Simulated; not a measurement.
# Pb2Sb2Sr, PBE: a self-consistent calculation at fixed positions

Program: an electronic-structure code (development build), plane waves with its own PAW datasets. The cell is a known structure type with other elements put in, then strained and with its atoms displaced. It was generated, and needn't be a real material.

## Input

Lengths are in Å, energies in eV and positions fractional. Keys for the starting density, mixing and convergence are left out.

```yaml
crystal:
  lattice:
    - [2.301045, 4.177205, -0.012026]
    - [-2.514815, 4.300625, 0.032176]
    - [-0.072231, 0.01901, 8.573454]
  atoms:
    - { symbol: Pb, position: [0.289313, 0.278731, 0.62793] }
    - { symbol: Pb, position: [0.635968, 0.706455, 0.359573] }
    - { symbol: Sb, position: [0.314309, 0.261562, 0.22663] }
    - { symbol: Sb, position: [0.615222, 0.691247, 0.743029] }
    - { symbol: Sr, position: [0.110113, 0.947928, 0.99893] }
kpoints:
  mp_grid: { grid: [5, 4, 2], shift: [0.0, 0.5, 0.0] }
magnetization:
  spin_polarized: false
scf:
  occupations: { method: fermi_dirac }
  lower_state_search: "off"
hamiltonian:
  pseudopotentials: { kind: paw }
  xc: pbe
basis:
  ecutwfc: 420
```

## Result

- Free energy: -40325.7832 eV per cell, -8065.1566 eV per atom (its zero depends on the PAW datasets)
- Energy extrapolated to zero smearing: -40325.7469 eV per cell
- Valence electrons: 68
- k-points at the start of the run: 20
- Spin: not polarised

Electrons near each atom are the smooth valence density's integral over a sphere (radii in Å: Pb 1.40, Sb 1.40, Sr 1.40). The spheres may overlap, only waves up to 11 Å⁻¹ are summed, and the values aren't ionic charges.

| Atom | Electrons |
|---|---|
| Pb 1 | 12.07 |
| Pb 2 | 12.09 |
| Sb 3 | 13.26 |
| Sb 4 | 13.24 |
| Sr 5 | 8.06 |

Long-wave Fourier components of the smooth valence density, as its integral over the cell times exp(-iG·r), in electrons:

| h k l | d, Å | Re | Im |
|---|---|---|---|
| 0 0 1 | 8.572 | -6.73 | -0.48 |
| 0 0 2 | 4.286 | -18.0 | -4.37 |
| 0 1 0 | 4.277 | -3.36 | 1.10 |
| 1 1 0 | 4.235 | -22.4 | -11.8 |
| 1 0 0 | 4.095 | -16.6 | -8.92 |
| 0 1 1 | 3.854 | 1.36 | -1.74 |
| 1 1 1 | 3.803 | 19.2 | 4.82 |
| 0 1 -1 | 3.801 | 15.5 | 2.86 |
| 1 1 -1 | 3.791 | 7.15 | -2.26 |
| 1 0 -1 | 3.714 | 14.2 | -2.88 |
| 1 0 1 | 3.676 | 4.58 | -4.36 |
| 0 1 2 | 3.054 | -7.90 | 0.44 |
| 1 1 2 | 3.018 | 25.8 | 9.35 |
| 1 1 -2 | 3.007 | 6.17 | -1.57 |

This state isn't known to be the ground state.
